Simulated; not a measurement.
# Tl3Pd3Gd3, PBE: a self-consistent calculation at fixed positions

Program: an electronic-structure code (development build), plane waves with its own PAW datasets. The cell is strained, with displaced atoms. It was generated, and needn't be a real material.

## Input

Lengths are in Å, energies in eV and positions fractional. Keys for the starting density, mixing and convergence are left out.

```yaml
crystal:
  lattice:
    - [3.854725, 6.650493, 0.236155]
    - [-3.744867, 6.587066, 0.394353]
    - [-0.077551, 0.17845, 3.776062]
  atoms:
    - { symbol: Tl, position: [0.304764, 0.733034, 0.974697] }
    - { symbol: Tl, position: [0.804469, 0.971229, 0.012317] }
    - { symbol: Tl, position: [0.952837, 0.287181, 0.977752] }
    - { symbol: Pd, position: [0.995436, 0.013506, 0.53955] }
    - { symbol: Pd, position: [0.326773, 0.359796, 0.940456] }
    - { symbol: Pd, position: [0.665419, 0.673707, 0.965197] }
    - { symbol: Gd, position: [0.617151, 0.401056, 0.522372] }
    - { symbol: Gd, position: [0.415366, 0.969156, 0.427446] }
    - { symbol: Gd, position: [0.954221, 0.639911, 0.497811] }
kpoints:
  mp_grid: { grid: [3, 3, 5], shift: [0.5, 0.5, 0.0] }
magnetization:
  spin_polarized: false
scf:
  occupations: { method: fermi_dirac }
  lower_state_search: "off"
hamiltonian:
  pseudopotentials: { kind: paw }
  xc: pbe
basis:
  ecutwfc: 420
```

## Result

- Free energy: -83228.2321 eV per cell, -9247.5813 eV per atom (its zero depends on the PAW datasets)
- Energy extrapolated to zero smearing: -83226.9861 eV per cell
- Valence electrons: 147
- k-points at the start of the run: 23
- Spin: not polarised

Electrons near each atom are the smooth valence density's integral over a sphere (radii in Å: Tl 1.40, Pd 1.40, Gd 1.40). The spheres may overlap, only waves up to 11 Å⁻¹ are summed, and the values aren't ionic charges.

| Atom | Electrons |
|---|---|
| Tl 1 | 11.59 |
| Tl 2 | 11.74 |
| Tl 3 | 11.59 |
| Pd 4 | 17.71 |
| Pd 5 | 17.25 |
| Pd 6 | 17.65 |
| Gd 7 | 16.04 |
| Gd 8 | 15.95 |
| Gd 9 | 16.05 |

Long-wave Fourier components of the smooth valence density, as its integral over the cell times exp(-iG·r), in electrons:

| h k l | d, Å | Re | Im |
|---|---|---|---|
| 1 0 0 | 6.638 | 1.03 | 10.4 |
| 1 1 0 | 6.596 | 5.49 | -5.90 |
| 0 1 0 | 6.526 | -1.84 | 8.72 |
| 2 1 0 | 3.838 | 15.3 | 12.1 |
| 1 -1 0 | 3.797 | 18.7 | -4.24 |
| 1 2 0 | 3.773 | 15.3 | -16.9 |
| 0 0 1 | 3.761 | 2.07 | 9.23 |
| 1 1 1 | 3.410 | -11.3 | 7.68 |
| 0 1 1 | 3.383 | -10.6 | -8.14 |
| 2 0 0 | 3.319 | 9.97 | 19.0 |
| 2 2 0 | 3.298 | 6.87 | -2.98 |
| 1 0 1 | 3.287 | -10.9 | -0.52 |
| 0 2 0 | 3.263 | 7.60 | 8.37 |
| 1 0 -1 | 3.257 | -9.73 | -6.46 |

This state isn't known to be the ground state.
